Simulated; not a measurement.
# Si2IAu2, PBE: a self-consistent calculation at fixed positions

Program: an electronic-structure code (development build), plane waves with its own PAW datasets. The cell is a known structure type with other elements put in, then strained and with its atoms displaced. It was generated, and needn't be a real material.

## Input

Lengths are in Å, energies in eV and positions fractional. Keys for the starting density, mixing and convergence are left out.

```yaml
crystal:
  lattice:
    - [-0.076293, 4.58014, 0.060929]
    - [4.583906, -0.076293, 0.028585]
    - [2.219414, 2.178615, -5.386192]
  atoms:
    - { symbol: Si, position: [0.38555, 0.417483, 0.237799] }
    - { symbol: Si, position: [0.601105, 0.587124, 0.784707] }
    - { symbol: I, position: [0.993098, 0.037566, 0.018735] }
    - { symbol: Au, position: [0.740196, 0.265157, 0.522057] }
    - { symbol: Au, position: [0.217897, 0.749136, 0.525295] }
kpoints:
  mp_grid: { grid: [4, 4, 4], shift: [0.0, 0.0, 0.0] }
magnetization:
  spin_polarized: false
scf:
  occupations: { method: fermi_dirac }
  lower_state_search: "off"
hamiltonian:
  pseudopotentials: { kind: paw }
  xc: pbe
basis:
  ecutwfc: 420
```

## Result

- Free energy: -35081.5352 eV per cell, -7016.3070 eV per atom (its zero depends on the PAW datasets)
- Energy extrapolated to zero smearing: -35081.4849 eV per cell
- Valence electrons: 63
- k-points at the start of the run: 36
- Spin: not polarised

Electrons near each atom are the smooth valence density's integral over a sphere (radii in Å: Si 1.40, I 1.40, Au 1.40). The spheres may overlap, only waves up to 11 Å⁻¹ are summed, and the values aren't ionic charges.

| Atom | Electrons |
|---|---|
| Si 1 | 2.99 |
| Si 2 | 3.11 |
| I 3 | 14.99 |
| Au 4 | 17.78 |
| Au 5 | 17.76 |

Long-wave Fourier components of the smooth valence density, as its integral over the cell times exp(-iG·r), in electrons:

| h k l | d, Å | Re | Im |
|---|---|---|---|
| 0 0 1 | 5.429 | -17.2 | 3.10 |
| 1 0 0 | 4.259 | 11.7 | 0.69 |
| 0 1 0 | 4.242 | 7.45 | -2.86 |
| 0 1 1 | 4.201 | 10.6 | -4.42 |
| 1 0 1 | 4.177 | 8.01 | -0.83 |
| 1 -1 0 | 3.294 | -11.8 | -1.31 |
| 1 1 1 | 3.185 | -12.0 | -1.81 |
| 1 0 -1 | 2.877 | 8.69 | 1.17 |
| 0 1 -1 | 2.859 | 11.6 | -0.96 |
| 1 -1 -1 | 2.829 | 29.8 | 10.8 |
| 0 1 2 | 2.822 | 8.85 | -4.28 |
| 1 -1 1 | 2.804 | 31.8 | 2.16 |
| 1 0 2 | 2.802 | 11.2 | -2.09 |
| 1 1 0 | 2.781 | 31.3 | 0.07 |

This state isn't known to be the ground state.
